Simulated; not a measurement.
# Ir4I2Si4, PBE: a self-consistent calculation at fixed positions

Program: an electronic-structure code (development build), plane waves with its own PAW datasets. The cell is a known structure type with other elements put in, then strained and with its atoms displaced. It was generated, and needn't be a real material.

## Input

Lengths are in Å, energies in eV and positions fractional. Keys for the starting density, mixing and convergence are left out.

```yaml
crystal:
  lattice:
    - [4.237657, -0.037445, -0.096457]
    - [-0.037445, 4.317935, 0.007766]
    - [-0.230246, 0.018539, 10.335138]
  atoms:
    - { symbol: Ir, position: [0.807337, 0.23857, 0.008006] }
    - { symbol: Ir, position: [0.258157, 0.755568, 0.99969] }
    - { symbol: Ir, position: [0.276902, 0.195924, 0.615419] }
    - { symbol: Ir, position: [0.771559, 0.734823, 0.391899] }
    - { symbol: I, position: [0.274595, 0.270207, 0.249598] }
    - { symbol: I, position: [0.772467, 0.727724, 0.735816] }
    - { symbol: Si, position: [0.767502, 0.218795, 0.469198] }
    - { symbol: Si, position: [0.212213, 0.757168, 0.500101] }
    - { symbol: Si, position: [0.233448, 0.241116, 0.882469] }
    - { symbol: Si, position: [0.745161, 0.757512, 0.134437] }
kpoints:
  mp_grid: { grid: [4, 4, 2], shift: [0.0, 0.5, 0.5] }
magnetization:
  spin_polarized: false
scf:
  occupations: { method: fermi_dirac, width: 0.0923 }
  lower_state_search: "off"
hamiltonian:
  pseudopotentials: { kind: paw }
  xc: pbe
basis:
  ecutwfc: 420
```

## Result

- Free energy: -65308.0085 eV per cell, -6530.8008 eV per atom (its zero depends on the PAW datasets)
- Energy extrapolated to zero smearing: -65307.9059 eV per cell
- Valence electrons: 118
- k-points at the start of the run: 16
- Spin: not polarised

Electrons near each atom are the smooth valence density's integral over a sphere (radii in Å: Ir 1.40, I 1.40, Si 1.40). The spheres may overlap, only waves up to 11 Å⁻¹ are summed, and the values aren't ionic charges.

| Atom | Electrons |
|---|---|
| Ir 1 | 16.00 |
| Ir 2 | 15.97 |
| Ir 3 | 16.01 |
| Ir 4 | 16.41 |
| I 5 | 14.99 |
| I 6 | 14.97 |
| Si 7 | 3.74 |
| Si 8 | 4.03 |
| Si 9 | 3.63 |
| Si 10 | 3.45 |

Long-wave Fourier components of the smooth valence density, as its integral over the cell times exp(-iG·r), in electrons:

| h k l | d, Å | Re | Im |
|---|---|---|---|
| 0 0 1 | 10.327 | 4.18 | -1.22 |
| 0 0 2 | 5.164 | 10.1 | -3.10 |
| 0 1 0 | 4.317 | 1.87 | 0.75 |
| 1 0 0 | 4.234 | 4.22 | -0.63 |
| 0 1 1 | 3.988 | -8.20 | 1.07 |
| 1 0 -1 | 3.981 | 8.08 | -3.54 |
| 0 1 -1 | 3.979 | 6.13 | -5.36 |
| 1 0 1 | 3.857 | -1.70 | -1.40 |
| 0 0 3 | 3.442 | 31.7 | -2.44 |
| 1 0 -2 | 3.349 | 20.3 | -2.93 |
| 0 1 2 | 3.317 | -12.3 | -3.16 |
| 0 1 -2 | 3.307 | 21.5 | 5.43 |
| 1 0 2 | 3.204 | -11.9 | 2.84 |
| 1 -1 0 | 3.050 | 19.5 | -5.84 |

This state isn't known to be the ground state.
